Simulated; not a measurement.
# Bi4Pb2Hf2S8, PBE: a self-consistent calculation at fixed positions

Program: an electronic-structure code (development build), plane waves with its own PAW datasets. The cell is a known structure type with other elements put in, then strained and with its atoms displaced. It was generated, and needn't be a real material.

## Input

Lengths are in Å, energies in eV and positions fractional. Keys for the starting density, mixing and convergence are left out.

```yaml
crystal:
  lattice:
    - [0.11339, 8.801698, -0.008245]
    - [7.526262, -4.294224, -0.120828]
    - [2.272862, 0.03687, -6.286021]
  atoms:
    - { symbol: Bi, position: [0.628822, 0.498084, 0.775523] }
    - { symbol: Bi, position: [0.129562, 0.504312, 0.725197] }
    - { symbol: Bi, position: [0.372835, 0.496017, 0.226836] }
    - { symbol: Bi, position: [0.87709, 0.50035, 0.266247] }
    - { symbol: Pb, position: [0.626192, 0.997767, 0.752272] }
    - { symbol: Pb, position: [0.379454, 0.000713, 0.243862] }
    - { symbol: Hf, position: [0.125018, 0.002014, 0.765788] }
    - { symbol: Hf, position: [0.879072, 0.992246, 0.257167] }
    - { symbol: S, position: [0.202493, 0.186981, 0.013127] }
    - { symbol: S, position: [0.997188, 0.802683, 0.513667] }
    - { symbol: S, position: [0.798118, 0.804068, 0.002683] }
    - { symbol: S, position: [0.991637, 0.183869, 0.492705] }
    - { symbol: S, position: [0.444926, 0.219754, 0.532647] }
    - { symbol: S, position: [0.230302, 0.781357, 0.962923] }
    - { symbol: S, position: [0.551897, 0.785078, 0.460174] }
    - { symbol: S, position: [0.772756, 0.219273, 0.039266] }
kpoints:
  mp_grid: { grid: [3, 3, 3], shift: [0.0, 0.0, 0.0] }
magnetization:
  spin_polarized: false
scf:
  occupations: { method: gaussian, width: 0.1022 }
  lower_state_search: "off"
hamiltonian:
  pseudopotentials: { kind: paw }
  xc: pbe
basis:
  ecutwfc: 420
```

## Result

- Free energy: -112064.9124 eV per cell, -7004.0570 eV per atom (its zero depends on the PAW datasets)
- Energy extrapolated to zero smearing: -112064.8724 eV per cell
- Valence electrons: 188
- k-points at the start of the run: 14
- Spin: not polarised

Electrons near each atom are the smooth valence density's integral over a sphere (radii in Å: Bi 1.40, Pb 1.40, Hf 1.40, S 1.32). The spheres may overlap, only waves up to 11 Å⁻¹ are summed, and the values aren't ionic charges.

| Atom | Electrons |
|---|---|
| Bi 1 | 12.58 |
| Bi 2 | 12.58 |
| Bi 3 | 12.58 |
| Bi 4 | 12.58 |
| Pb 5 | 11.85 |
| Pb 6 | 11.86 |
| Hf 7 | 23.84 |
| Hf 8 | 23.88 |
| S 9 | 5.35 |
| S 10 | 5.32 |
| S 11 | 5.33 |
| S 12 | 5.35 |
| S 13 | 5.23 |
| S 14 | 5.26 |
| S 15 | 5.24 |
| S 16 | 5.23 |

Long-wave Fourier components of the smooth valence density, as its integral over the cell times exp(-iG·r), in electrons:

| h k l | d, Å | Re | Im |
|---|---|---|---|
| 1 0 0 | 7.560 | 22.0 | -0.16 |
| 1 -1 0 | 7.394 | 23.0 | -1.23 |
| 0 1 0 | 7.087 | 31.3 | 1.10 |
| 0 0 1 | 6.248 | 2.41 | -0.79 |
| 0 1 1 | 5.824 | 0.81 | -0.33 |
| 1 0 1 | 5.342 | 17.0 | -2.31 |
| 1 -1 -1 | 5.276 | -16.5 | -1.98 |
| 1 0 -1 | 4.420 | -18.3 | -1.66 |
| 2 -1 0 | 4.400 | 0.51 | -0.17 |
| 1 -1 1 | 4.390 | 18.6 | -4.13 |
| 1 1 0 | 4.206 | 15.1 | 1.05 |
| 1 1 1 | 4.152 | 20.9 | -1.97 |
| 1 -2 0 | 4.120 | 19.2 | -0.01 |
| 1 -2 -1 | 4.066 | -17.7 | -1.59 |

This state isn't known to be the ground state.
